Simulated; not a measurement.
# Cu2O4Rb2, r2SCAN: a self-consistent calculation at fixed positions

Program: an electronic-structure code (development build), plane waves with its own PAW datasets. The cell is a known structure type with other elements put in, at an estimated volume. It was generated, and needn't be a real material.

## Input

Lengths are in Å, energies in eV and positions fractional. Keys for the starting density, mixing and convergence are left out.

```yaml
crystal:
  lattice:
    - [5.250134, 0.0, 0.0]
    - [2.625067, -6.130185, 0.0]
    - [0.0, 0.0, -5.461346]
  atoms:
    - { symbol: Cu, position: [0.0, 0.0, 0.75] }
    - { symbol: Cu, position: [0.0, 0.0, 0.25] }
    - { symbol: O, position: [0.103, 0.794, 0.0] }
    - { symbol: O, position: [0.897, 0.206, 0.5] }
    - { symbol: O, position: [0.897, 0.206, 0.0] }
    - { symbol: O, position: [0.103, 0.794, 0.5] }
    - { symbol: Rb, position: [0.319, 0.362, 0.75] }
    - { symbol: Rb, position: [0.681, 0.638, 0.25] }
kpoints:
  mp_grid: { grid: [4, 3, 4], shift: [0.0, 0.5, 0.5] }
magnetization:
  spin_polarized: false
scf:
  occupations: { method: fermi_dirac }
  lower_state_search: "off"
hamiltonian:
  pseudopotentials: { kind: paw }
  xc: r2scan
basis:
  ecutwfc: 500
```

## Result

- Free energy: -22091.2039 eV per cell, -2761.4005 eV per atom (its zero depends on the PAW datasets)
- Energy extrapolated to zero smearing: -22091.2028 eV per cell
- Valence electrons: 80
- k-points at the start of the run: 14
- Spin: not polarised

Electrons near each atom are the smooth valence density's integral over a sphere (radii in Å: Cu 1.40, O 0.95, Rb 1.40). The spheres may overlap, only waves up to 11 Å⁻¹ are summed, and the values aren't ionic charges.

| Atom | Electrons |
|---|---|
| Cu 1 | 19.63 |
| Cu 2 | 19.63 |
| O 3 | 5.61 |
| O 4 | 5.61 |
| O 5 | 5.61 |
| O 6 | 5.61 |
| Rb 7 | 7.46 |
| Rb 8 | 7.46 |

Long-wave Fourier components of the smooth valence density, as its integral over the cell times exp(-iG·r), in electrons:

| h k l | d, Å | Re | Im |
|---|---|---|---|
| 0 1 0 | 6.130 | 31.9 | 0.00 |
| 1 0 0 | 4.826 | 45.8 | 0.00 |
| 1 1 0 | 4.826 | 45.8 | 0.00 |
| 0 1 1 | 4.078 | 8.71 | 0.00 |
| 0 1 -1 | 4.078 | -8.71 | 0.00 |
| 1 0 1 | 3.616 | 9.35 | 0.00 |
| 1 0 -1 | 3.616 | -9.35 | 0.00 |
| 1 1 1 | 3.616 | -9.35 | 0.00 |
| 1 1 -1 | 3.616 | 9.35 | 0.00 |
| 1 2 0 | 3.225 | 31.5 | 0.00 |
| 1 -1 0 | 3.225 | 31.5 | 0.00 |
| 0 2 0 | 3.065 | 11.8 | 0.00 |
| 1 2 1 | 2.777 | 2.02 | 0.00 |
| 1 2 -1 | 2.777 | -2.02 | 0.00 |

This state isn't known to be the ground state.
